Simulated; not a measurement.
# C2Rb2Pd, a composed functional: a self-consistent calculation at fixed positions

Program: an electronic-structure code (development build), plane waves with its own PAW datasets. The cell is strained, with displaced atoms. It was generated, and needn't be a real material.

## Input

Lengths are in Å, energies in eV and positions fractional. Keys for the starting density, mixing and convergence are left out.

```yaml
crystal:
  lattice:
    - [2.630201, 4.688017, -0.047722]
    - [-2.767868, 4.767499, -0.062131]
    - [0.014223, -0.062603, 5.195721]
  atoms:
    - { symbol: C, position: [0.966241, 0.999426, 0.359847] }
    - { symbol: C, position: [0.028589, 0.950381, 0.64004] }
    - { symbol: Rb, position: [0.368625, 0.3465, 0.290943] }
    - { symbol: Rb, position: [0.641017, 0.665014, 0.714431] }
    - { symbol: Pd, position: [0.013538, 0.993541, 9.5e-05] }
kpoints:
  mp_grid: { grid: [3, 3, 2], shift: [0, 0, 0] }
magnetization:
  spin_polarized: false
scf:
  occupations: { method: fermi_dirac }
hamiltonian:
  pseudopotentials: { kind: paw }
  xc: { exchange: pbesol, correlation: pbesol, exx: { coeff: 0.064 } }
basis:
  ecutwfc: 420
```

## Result

The hybrid ran on the mesh above. Its free energy and density were then corrected to a 4×4×4 mesh, by adding the change that a PBEsol run showed between the two meshes.

- Free energy: -13846.5911 eV per cell, -2769.3182 eV per atom (its zero depends on the PAW datasets)
- Valence electrons: 44
- k-points at the start of the run: 10
- Spin: not polarised

Electrons near each atom are the smooth valence density's integral over a sphere (radii in Å: C 1.06, Rb 1.40, Pd 1.40). The spheres may overlap, only waves up to 11 Å⁻¹ are summed, and the values aren't ionic charges.

| Atom | Electrons |
|---|---|
| C 1 | 3.90 |
| C 2 | 3.91 |
| Rb 3 | 7.48 |
| Rb 4 | 7.48 |
| Pd 5 | 17.81 |

Long-wave Fourier components of the smooth valence density, as its integral over the cell times exp(-iG·r), in electrons:

| h k l | d, Å | Re | Im |
|---|---|---|---|
| 0 0 1 | 5.195 | 8.00 | 0.04 |
| 0 1 0 | 4.746 | 14.7 | 1.88 |
| 1 1 0 | 4.725 | 18.0 | 0.71 |
| 1 0 0 | 4.628 | 13.2 | -0.93 |
| 1 1 -1 | 3.537 | 0.76 | -0.77 |
| 0 1 -1 | 3.532 | 19.8 | -0.06 |
| 0 1 1 | 3.476 | 2.16 | 0.24 |
| 1 0 -1 | 3.468 | 17.5 | -1.28 |
| 1 1 1 | 3.455 | 19.5 | -1.93 |
| 1 0 1 | 3.443 | 4.61 | -0.86 |
| 1 2 0 | 2.756 | 21.6 | 0.54 |
| 1 -1 0 | 2.698 | 21.1 | -1.79 |
| 2 1 0 | 2.687 | 20.5 | -1.28 |
| 0 0 2 | 2.597 | 3.51 | 0.20 |

This state isn't known to be the ground state.
